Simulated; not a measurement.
# Na4I2Cl2, PBE: a self-consistent calculation at fixed positions

Program: an electronic-structure code (development build), plane waves with its own PAW datasets. The cell is a known structure type with other elements put in, at an estimated volume. It was generated, and needn't be a real material.

## Input

Lengths are in Å, energies in eV and positions fractional. Keys for the starting density, mixing and convergence are left out.

```yaml
crystal:
  lattice:
    - [7.169084, 0.0, 0.0]
    - [0.0, 4.396548, 0.0]
    - [3.9e-05, 0.0, 7.412635]
  atoms:
    - { symbol: Na, position: [0.53302, 0.0, 0.74363] }
    - { symbol: Na, position: [0.99824, 0.5, 0.75634] }
    - { symbol: Na, position: [0.53302, 0.0, 0.25638] }
    - { symbol: Na, position: [0.99824, 0.5, 0.24366] }
    - { symbol: I, position: [0.17386, 0.0, 0.5] }
    - { symbol: I, position: [0.357, 0.5, 0.0] }
    - { symbol: Cl, position: [0.68091, 0.5, 0.5] }
    - { symbol: Cl, position: [0.85072, 0.0, 0.0] }
kpoints:
  mp_grid: { grid: [3, 4, 3], shift: [0.5, 0.5, 0.5] }
magnetization:
  spin_polarized: false
scf:
  occupations: { method: fermi_dirac }
  lower_state_search: "off"
hamiltonian:
  pseudopotentials: { kind: paw }
  xc: pbe
basis:
  ecutwfc: 420
```

## Result

- Free energy: -23142.4508 eV per cell, -2892.8063 eV per atom (its zero depends on the PAW datasets)
- Energy extrapolated to zero smearing: -23142.4508 eV per cell
- Valence electrons: 84
- k-points at the start of the run: 10
- Spin: not polarised

Electrons near each atom are the smooth valence density's integral over a sphere (radii in Å: Na 1.40, I 1.40, Cl 1.28). The spheres may overlap, only waves up to 11 Å⁻¹ are summed, and the values aren't ionic charges.

| Atom | Electrons |
|---|---|
| Na 1 | 8.18 |
| Na 2 | 8.19 |
| Na 3 | 8.18 |
| Na 4 | 8.19 |
| I 5 | 15.16 |
| I 6 | 15.16 |
| Cl 7 | 6.20 |
| Cl 8 | 6.20 |

Long-wave Fourier components of the smooth valence density, as its integral over the cell times exp(-iG·r), in electrons:

| h k l | d, Å | Re | Im |
|---|---|---|---|
| 1 0 0 | 7.169 | -1.07 | -11.4 |
| 1 0 1 | 5.153 | -8.27 | 0.79 |
| 1 0 -1 | 5.153 | -8.27 | 0.79 |
| 0 1 1 | 3.781 | -15.9 | 0.00 |
| 0 1 -1 | 3.781 | -15.9 | 0.00 |
| 1 1 0 | 3.748 | -10.7 | 1.06 |
| 1 -1 0 | 3.748 | -10.7 | 1.06 |
| 0 0 2 | 3.706 | 4.56 | 0.00 |
| 2 0 0 | 3.584 | 13.6 | -2.72 |
| 1 1 1 | 3.345 | 2.49 | 25.4 |
| 1 -1 1 | 3.345 | 2.49 | 25.4 |
| 1 1 -1 | 3.345 | 2.49 | 25.4 |
| 1 -1 -1 | 3.345 | 2.49 | 25.4 |
| 1 0 2 | 3.292 | -1.38 | -14.3 |

This state isn't known to be the ground state.
